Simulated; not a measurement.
# Er4P8Cu4, a composed functional: a self-consistent calculation at fixed positions

Program: an electronic-structure code (development build), plane waves with its own PAW datasets. The cell is strained, with displaced atoms. It was generated, and needn't be a real material.

## Input

Lengths are in Å, energies in eV and positions fractional. Keys for the starting density, mixing and convergence are left out.

```yaml
crystal:
  lattice:
    - [3.7958, -0.011068, -0.013855]
    - [-0.056982, 19.62279, 0.013213]
    - [-0.019774, 0.002578, 3.788182]
  atoms:
    - { symbol: Er, position: [0.248155, 0.116872, 0.744376] }
    - { symbol: Er, position: [0.260046, 0.618159, 0.776835] }
    - { symbol: Er, position: [0.770973, 0.883881, 0.249798] }
    - { symbol: Er, position: [0.744336, 0.385099, 0.236977] }
    - { symbol: P, position: [0.311891, 0.995003, 0.275168] }
    - { symbol: P, position: [0.205374, 0.500847, 0.282535] }
    - { symbol: P, position: [0.697756, 0.003878, 0.750399] }
    - { symbol: P, position: [0.784176, 0.505796, 0.745934] }
    - { symbol: Cu, position: [0.262815, 0.251854, 0.237391] }
    - { symbol: Cu, position: [0.273399, 0.74855, 0.250697] }
    - { symbol: Cu, position: [0.776685, 0.753239, 0.720826] }
    - { symbol: Cu, position: [0.789745, 0.245294, 0.723569] }
    - { symbol: P, position: [0.25639, 0.332403, 0.775329] }
    - { symbol: P, position: [0.29296, 0.836122, 0.746324] }
    - { symbol: P, position: [0.764654, 0.672108, 0.27246] }
    - { symbol: P, position: [0.741576, 0.168186, 0.241698] }
kpoints:
  mp_grid: { grid: [5, 1, 5], shift: [0.0, 0.5, 0.0] }
magnetization:
  spin_polarized: false
scf:
  occupations: { method: cold, width: 0.0122 }
  lower_state_search: "off"
hamiltonian:
  pseudopotentials: { kind: paw }
  xc: { exchange: rpbe, correlation: pbe }
basis:
  ecutwfc: 420
```

## Result

- Free energy: -80994.3461 eV per cell, -5062.1466 eV per atom (its zero depends on the PAW datasets)
- Energy extrapolated to zero smearing: -80994.3464 eV per cell
- Valence electrons: 204
- k-points at the start of the run: 13
- Spin: not polarised

Electrons near each atom are the smooth valence density's integral over a sphere (radii in Å: Er 1.40, P 1.39, Cu 1.40). The spheres may overlap, only waves up to 11 Å⁻¹ are summed, and the values aren't ionic charges.

| Atom | Electrons |
|---|---|
| Er 1 | 20.06 |
| Er 2 | 20.06 |
| Er 3 | 20.09 |
| Er 4 | 20.03 |
| P 5 | 4.49 |
| P 6 | 4.44 |
| P 7 | 4.49 |
| P 8 | 4.42 |
| Cu 9 | 18.72 |
| Cu 10 | 18.72 |
| Cu 11 | 18.73 |
| Cu 12 | 18.71 |
| P 13 | 4.63 |
| P 14 | 4.64 |
| P 15 | 4.67 |
| P 16 | 4.67 |

Long-wave Fourier components of the smooth valence density, as its integral over the cell times exp(-iG·r), in electrons:

| h k l | d, Å | Re | Im |
|---|---|---|---|
| 0 1 0 | 19.622 | 0.76 | 0.50 |
| 0 2 0 | 9.811 | -56.0 | -0.41 |
| 0 3 0 | 6.541 | -1.57 | 0.00 |
| 0 4 0 | 4.906 | 3.00 | 2.15 |
| 0 5 0 | 3.925 | 1.69 | -0.34 |
| 1 0 0 | 3.796 | 2.43 | -0.43 |
| 0 0 1 | 3.788 | -1.65 | -0.54 |
| 1 -1 0 | 3.731 | -0.01 | 2.37 |
| 1 1 0 | 3.723 | -0.82 | -0.60 |
| 0 1 1 | 3.720 | -3.07 | 0.26 |
| 0 1 -1 | 3.719 | -3.80 | -2.48 |
| 1 -2 0 | 3.547 | 51.4 | -0.29 |
| 0 2 1 | 3.535 | 59.4 | -0.32 |
| 1 2 0 | 3.533 | -57.4 | 2.54 |

This state isn't known to be the ground state.
